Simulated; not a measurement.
# K2Mn2F8, a composed functional +U: a self-consistent calculation at fixed positions

Program: an electronic-structure code (development build), plane waves with its own PAW datasets. The cell is a known structure type with other elements put in, then strained and with its atoms displaced. It was generated, and needn't be a real material.

## Input

Lengths are in Å, energies in eV and positions fractional. Keys for the starting density, mixing and convergence are left out.

```yaml
crystal:
  lattice:
    - [4.176806, 0.016643, 0.005648]
    - [2.058622, -7.572184, 0.078191]
    - [-0.008033, 0.059908, -6.073104]
  atoms:
    - { symbol: K, position: [0.867753, 0.293604, 0.567845] }
    - { symbol: K, position: [0.134603, 0.679709, 0.063959] }
    - { symbol: Mn, position: [0.44447, 0.166473, 0.008428], spin: 4.5 }
    - { symbol: Mn, position: [0.596798, 0.863849, 0.512295], spin: 4.5 }
    - { symbol: F, position: [0.314078, 0.337063, 0.264604] }
    - { symbol: F, position: [0.644213, 0.676359, 0.757708] }
    - { symbol: F, position: [0.30558, 0.415442, 0.796064] }
    - { symbol: F, position: [0.70154, 0.571538, 0.317537] }
    - { symbol: F, position: [0.42759, 0.07834, 0.673658] }
    - { symbol: F, position: [0.545336, 0.911849, 0.15637] }
    - { symbol: F, position: [0.933024, 0.124528, 0.964217] }
    - { symbol: F, position: [0.090859, 0.832235, 0.479909] }
kpoints:
  mp_grid: { grid: [5, 3, 3], shift: [0.0, 0.0, 0.5] }
magnetization:
  spin_polarized: true
scf:
  occupations: { method: fermi_dirac, width: 0.0214 }
hamiltonian:
  pseudopotentials: { kind: paw }
  xc: { exchange: b88, correlation: pbe }
  hubbard:
    projectors: all-electron-ortho-atomic
    sites: [{ species: Mn, l: d, u_eff: 4.85 }]
basis:
  ecutwfc: 420
```

## Result

- Free energy: -17376.4341 eV per cell, -1448.0362 eV per atom (its zero depends on the PAW datasets)
- Energy extrapolated to zero smearing: -17376.4273 eV per cell
- Valence electrons: 104
- k-points at the start of the run: 23
- Spin: collinear
- Total spin moment of the cell: about 8.0 μB

Electrons near each atom are the smooth valence density's integral over a sphere (radii in Å: K 1.40, Mn 1.40, F 0.96). The spheres may overlap, only waves up to 11 Å⁻¹ are summed, and the values aren't ionic charges. The spin moments are the program's own, from other spheres that don't overlap.

| Atom | Electrons | Spin moment, μB |
|---|---|---|
| K 1 | 7.86 | 0.00 |
| K 2 | 7.85 | 0.00 |
| Mn 3 | 13.95 | 3.87 |
| Mn 4 | 14.08 | 3.75 |
| F 5 | 6.63 | -0.14 |
| F 6 | 6.60 | -0.20 |
| F 7 | 6.60 | -0.23 |
| F 8 | 6.55 | -0.36 |
| F 9 | 6.74 | -0.02 |
| F 10 | 6.67 | -0.06 |
| F 11 | 6.71 | 0.01 |
| F 12 | 6.68 | -0.05 |

Long-wave Fourier components of the smooth valence density, as its integral over the cell times exp(-iG·r), in electrons:

| h k l | d, Å | Re | Im |
|---|---|---|---|
| 0 1 0 | 7.579 | 11.5 | -0.66 |
| 0 0 1 | 6.072 | -0.48 | 1.86 |
| 0 1 -1 | 4.785 | -5.71 | -18.4 |
| 0 1 1 | 4.694 | 5.38 | -14.0 |
| 1 0 0 | 4.035 | -22.9 | 0.04 |
| 1 1 0 | 4.019 | -23.5 | 3.77 |
| 0 2 0 | 3.790 | -13.0 | 0.49 |
| 1 0 1 | 3.365 | -2.42 | -14.1 |
| 1 1 -1 | 3.363 | -1.60 | 15.5 |
| 1 0 -1 | 3.357 | -0.52 | -11.9 |
| 1 1 1 | 3.339 | 4.61 | 16.9 |
| 0 2 -1 | 3.244 | -7.50 | -28.1 |
| 1 -1 0 | 3.232 | 1.14 | 1.73 |
| 1 2 0 | 3.207 | -1.44 | -0.63 |

This state isn't known to be the ground state.
